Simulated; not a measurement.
# Cu2Fe2SeS3, a composed functional: a self-consistent calculation at fixed positions

Program: an electronic-structure code (development build), plane waves with its own PAW datasets. The cell is a crystal's, with a point defect. It was generated, and needn't be a real material.

## Input

Lengths are in Å, energies in eV and positions fractional. Keys for the starting density, mixing and convergence are left out.

```yaml
crystal:
  lattice:
    - [-0.091085, 5.32517, -0.022111]
    - [5.360299, -0.091085, 0.119667]
    - [2.5167, 2.638828, -5.322214]
  atoms:
    - { symbol: Cu, position: [0.020699, 0.009394, 0.975069] }
    - { symbol: Cu, position: [0.808353, 0.279861, 0.490084] }
    - { symbol: Fe, position: [0.518031, 0.483945, 0.027858] }
    - { symbol: Fe, position: [0.218461, 0.725289, 0.540045] }
    - { symbol: Se, position: [0.329531, 0.382805, 0.752285] }
    - { symbol: S, position: [0.626963, 0.090836, 0.242399] }
    - { symbol: S, position: [0.845796, 0.861083, 0.788967] }
    - { symbol: S, position: [0.138321, 0.6426, 0.240484] }
kpoints:
  mp_grid: { grid: [3, 2, 2], shift: [0, 0, 0] }
magnetization:
  spin_polarized: false
scf:
  occupations: { method: gaussian, width: 0.2748 }
hamiltonian:
  pseudopotentials: { kind: paw }
  xc:
    exchange: hjs_pbesol
    correlation: pbesol
    exx: { coeff: 0.335, omega: 0.153 }
basis:
  ecutwfc: 420
```

## Result

The hybrid ran on the mesh above. Its free energy and density were then corrected to a 4×4×4 mesh, by adding the change that a PBEsol run showed between the two meshes.

- Free energy: -30239.5834 eV per cell, -3779.9479 eV per atom (its zero depends on the PAW datasets)
- Valence electrons: 104
- k-points at the start of the run: 8
- Spin: not polarised

Electrons near each atom are the smooth valence density's integral over a sphere (radii in Å: Cu 1.40, Fe 1.40, Se 1.40, S 1.32). The spheres may overlap, only waves up to 11 Å⁻¹ are summed, and the values aren't ionic charges.

| Atom | Electrons |
|---|---|
| Cu 1 | 19.16 |
| Cu 2 | 18.54 |
| Fe 3 | 15.59 |
| Fe 4 | 15.74 |
| Se 5 | 15.44 |
| S 6 | 5.37 |
| S 7 | 5.55 |
| S 8 | 5.47 |

Long-wave Fourier components of the smooth valence density, as its integral over the cell times exp(-iG·r), in electrons:

| h k l | d, Å | Re | Im |
|---|---|---|---|
| 0 0 1 | 5.367 | 1.87 | 11.8 |
| 0 1 0 | 4.878 | -8.32 | -10.1 |
| 1 0 1 | 4.782 | 8.14 | -1.37 |
| 1 0 0 | 4.755 | 7.63 | -6.74 |
| 0 1 1 | 4.709 | 11.4 | -1.62 |
| 1 -1 0 | 3.840 | 8.16 | 3.74 |
| 1 1 1 | 3.712 | -6.74 | 0.96 |
| 1 -1 1 | 3.179 | 49.1 | 12.0 |
| 1 1 0 | 3.091 | 46.1 | 12.0 |
| 1 -1 -1 | 3.070 | 55.1 | -22.3 |
| 0 1 -1 | 3.037 | 5.89 | 5.10 |
| 1 1 2 | 3.017 | 52.0 | -28.4 |
| 1 0 2 | 2.979 | 7.47 | 19.4 |
| 1 0 -1 | 2.960 | -15.4 | -3.96 |

This state isn't known to be the ground state.
